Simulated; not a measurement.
# Ca3MnP, PBE: a self-consistent calculation at fixed positions

Program: an electronic-structure code (development build), plane waves with its own PAW datasets. The cell is a known structure type with other elements put in, at an estimated volume. It was generated, and needn't be a real material.

## Input

Lengths are in Å, energies in eV and positions fractional. Keys for the starting density, mixing and convergence are left out.

```yaml
crystal:
  lattice:
    - [4.799843, 0.0, 0.0]
    - [0.0, 4.799843, 0.0]
    - [0.0, 0.0, 4.799843]
  atoms:
    - { symbol: Ca, position: [0.0, 0.5, 0.5] }
    - { symbol: Ca, position: [0.5, 0.0, 0.5] }
    - { symbol: Ca, position: [0.5, 0.5, 0.0] }
    - { symbol: Mn, position: [0.5, 0.5, 0.5] }
    - { symbol: P, position: [0.0, 0.0, 0.0] }
kpoints:
  mp_grid: { grid: [4, 4, 4], shift: [0.5, 0.5, 0.5] }
magnetization:
  spin_polarized: false
scf:
  occupations: { method: gaussian, width: 0.158 }
  lower_state_search: "off"
hamiltonian:
  pseudopotentials: { kind: paw }
  xc: pbe
basis:
  ecutwfc: 420
```

## Result

- Free energy: -10101.6798 eV per cell, -2020.3360 eV per atom (its zero depends on the PAW datasets)
- Energy extrapolated to zero smearing: -10101.6198 eV per cell
- Valence electrons: 50
- k-points at the start of the run: 4
- Spin: not polarised

Electrons near each atom are the smooth valence density's integral over a sphere (radii in Å: Ca 1.40, Mn 1.40, P 1.39). The spheres may overlap, only waves up to 11 Å⁻¹ are summed, and the values aren't ionic charges.

| Atom | Electrons |
|---|---|
| Ca 1 | 8.83 |
| Ca 2 | 8.83 |
| Ca 3 | 8.83 |
| Mn 4 | 15.09 |
| P 5 | 4.19 |

Long-wave Fourier components of the smooth valence density, as its integral over the cell times exp(-iG·r), in electrons:

| h k l | d, Å | Re | Im |
|---|---|---|---|
| 0 0 1 | 4.800 | -17.1 | 0.00 |
| 0 1 0 | 4.800 | -17.1 | 0.00 |
| 1 0 0 | 4.800 | -17.1 | 0.00 |
| 0 1 1 | 3.394 | 7.49 | 0.00 |
| 0 1 -1 | 3.394 | 7.49 | 0.00 |
| 1 0 1 | 3.394 | 7.49 | 0.00 |
| 1 0 -1 | 3.394 | 7.49 | 0.00 |
| 1 1 0 | 3.394 | 7.49 | 0.00 |
| 1 -1 0 | 3.394 | 7.49 | 0.00 |
| 1 1 1 | 2.771 | 7.24 | 0.00 |
| 1 1 -1 | 2.771 | 7.24 | 0.00 |
| 1 -1 1 | 2.771 | 7.24 | 0.00 |
| 1 -1 -1 | 2.771 | 7.24 | 0.00 |
| 0 0 2 | 2.400 | 23.4 | 0.00 |

This state isn't known to be the ground state.
